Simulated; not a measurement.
# Fe5Gd, r2SCAN: a self-consistent calculation at fixed positions

Program: an electronic-structure code (development build), plane waves with its own PAW datasets. The cell is disordered. It was generated, and needn't be a real material.

## Input

Lengths are in Å, energies in eV and positions fractional. Keys for the starting density, mixing and convergence are left out.

```yaml
crystal:
  lattice:
    - [4.572956, -0.249179, 0.104748]
    - [0.296267, 5.464523, -0.966314]
    - [0.138431, -0.067983, 3.886589]
  atoms:
    - { symbol: Fe, position: [0.974745, 0.578182, 0.37534] }
    - { symbol: Fe, position: [0.749429, 0.703286, 0.914059] }
    - { symbol: Fe, position: [0.738179, 0.106639, 0.220728] }
    - { symbol: Fe, position: [0.444773, 0.436018, 0.17475] }
    - { symbol: Fe, position: [0.251788, 0.783239, 0.992168] }
    - { symbol: Gd, position: [0.21133, 0.137399, 0.610212] }
kpoints:
  mp_grid: { grid: [4, 4, 5], shift: [0.5, 0.5, 0.0] }
magnetization:
  spin_polarized: false
scf:
  occupations: { method: fermi_dirac }
  lower_state_search: standard
hamiltonian:
  pseudopotentials: { kind: paw }
  xc: r2scan
basis:
  ecutwfc: 500
```

## Result

- Free energy: -31759.1565 eV per cell, -5293.1927 eV per atom (its zero depends on the PAW datasets)
- Energy extrapolated to zero smearing: -31758.9054 eV per cell
- Valence electrons: 98
- k-points at the start of the run: 40
- Spin: not polarised

Electrons near each atom are the smooth valence density's integral over a sphere (radii in Å: Fe 1.40, Gd 1.40). The spheres may overlap, only waves up to 11 Å⁻¹ are summed, and the values aren't ionic charges.

| Atom | Electrons |
|---|---|
| Fe 1 | 15.85 |
| Fe 2 | 15.99 |
| Fe 3 | 15.62 |
| Fe 4 | 15.86 |
| Fe 5 | 15.87 |
| Gd 6 | 16.00 |

Long-wave Fourier components of the smooth valence density, as the integral over the cell of the density times exp(-iG·r), in electrons:

| h k l | d, Å | Re | Im |
|---|---|---|---|
| 0 1 0 | 5.457 | -6.09 | 8.64 |
| 1 0 0 | 4.573 | 2.72 | -2.28 |
| 0 0 1 | 3.813 | 13.4 | -18.0 |
| 1 1 0 | 3.517 | -2.30 | 6.83 |
| 1 -1 0 | 3.493 | 4.39 | -10.3 |
| 0 1 -1 | 3.446 | 6.60 | 9.87 |
| 1 0 1 | 3.018 | -4.97 | 9.38 |
| 0 1 1 | 2.880 | -9.66 | 29.1 |
| 1 0 -1 | 2.846 | -24.4 | 1.12 |
| 1 -1 1 | 2.820 | 8.53 | 18.8 |
| 0 2 0 | 2.728 | -4.44 | -22.8 |
| 1 1 -1 | 2.689 | -6.53 | 17.4 |
| 1 1 1 | 2.493 | 39.5 | -9.98 |
| 0 2 -1 | 2.449 | -14.6 | 31.0 |

This state isn't known to be the ground state. Spin polarisation was switched off, and a magnetic state may lie much lower.
